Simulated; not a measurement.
# KAg2Ge2, a composed functional: a self-consistent calculation at fixed positions

Program: an electronic-structure code (development build), plane waves with its own PAW datasets. The cell is a known structure type with other elements put in, at an estimated volume. It was generated, and needn't be a real material.

## Input

Lengths are in Å, energies in eV and positions fractional. Keys for the starting density, mixing and convergence are left out.

```yaml
crystal:
  lattice:
    - [0.0, 4.605637, 0.0]
    - [4.605637, 0.0, 0.0]
    - [2.302818, 2.302818, -5.433886]
  atoms:
    - { symbol: K, position: [0.0, 0.0, 0.0] }
    - { symbol: Ag, position: [0.75, 0.25, 0.5] }
    - { symbol: Ag, position: [0.25, 0.75, 0.5] }
    - { symbol: Ge, position: [0.376, 0.376, 0.248] }
    - { symbol: Ge, position: [0.624, 0.624, 0.752] }
kpoints:
  mp_grid: { grid: [3, 3, 2], shift: [0, 0, 0] }
magnetization:
  spin_polarized: false
scf:
  occupations: { method: fermi_dirac }
hamiltonian:
  pseudopotentials: { kind: paw }
  xc:
    exchange: pbe
    correlation: pbe
    exx: { coeff: 0.436, omega: 0.108 }
basis:
  ecutwfc: 420
```

## Result

The hybrid ran on the mesh above. Its free energy and density were then corrected to a 4×4×4 mesh, by adding the change that a PBE run showed between the two meshes.

- Free energy: -25324.4124 eV per cell, -5064.8825 eV per atom (its zero depends on the PAW datasets)
- Valence electrons: 75
- k-points at the start of the run: 8
- Spin: not polarised

Electrons near each atom are the smooth valence density's integral over a sphere (radii in Å: K 1.40, Ag 1.40, Ge 1.40). The spheres may overlap, only waves up to 11 Å⁻¹ are summed, and the values aren't ionic charges.

| Atom | Electrons |
|---|---|
| K 1 | 7.86 |
| Ag 2 | 18.16 |
| Ag 3 | 18.16 |
| Ge 4 | 12.75 |
| Ge 5 | 12.75 |

Long-wave Fourier components of the smooth valence density, as its integral over the cell times exp(-iG·r), in electrons:

| h k l | d, Å | Re | Im |
|---|---|---|---|
| 0 0 1 | 5.434 | -25.6 | 0.00 |
| 0 1 0 | 4.241 | -9.69 | 0.00 |
| 0 1 1 | 4.241 | -9.68 | 0.00 |
| 1 0 0 | 4.241 | -9.69 | 0.00 |
| 1 0 1 | 4.241 | -9.68 | 0.00 |
| 1 -1 0 | 3.257 | -1.28 | 0.00 |
| 1 1 1 | 3.257 | -1.26 | 0.00 |
| 0 1 2 | 2.847 | 17.7 | 0.00 |
| 0 1 -1 | 2.847 | 17.7 | 0.00 |
| 1 0 2 | 2.847 | 17.7 | 0.00 |
| 1 0 -1 | 2.847 | 17.7 | 0.00 |
| 1 1 2 | 2.793 | 28.9 | 0.00 |
| 1 -1 1 | 2.793 | 28.9 | 0.00 |
| 1 -1 -1 | 2.793 | 28.9 | 0.00 |

This state isn't known to be the ground state.
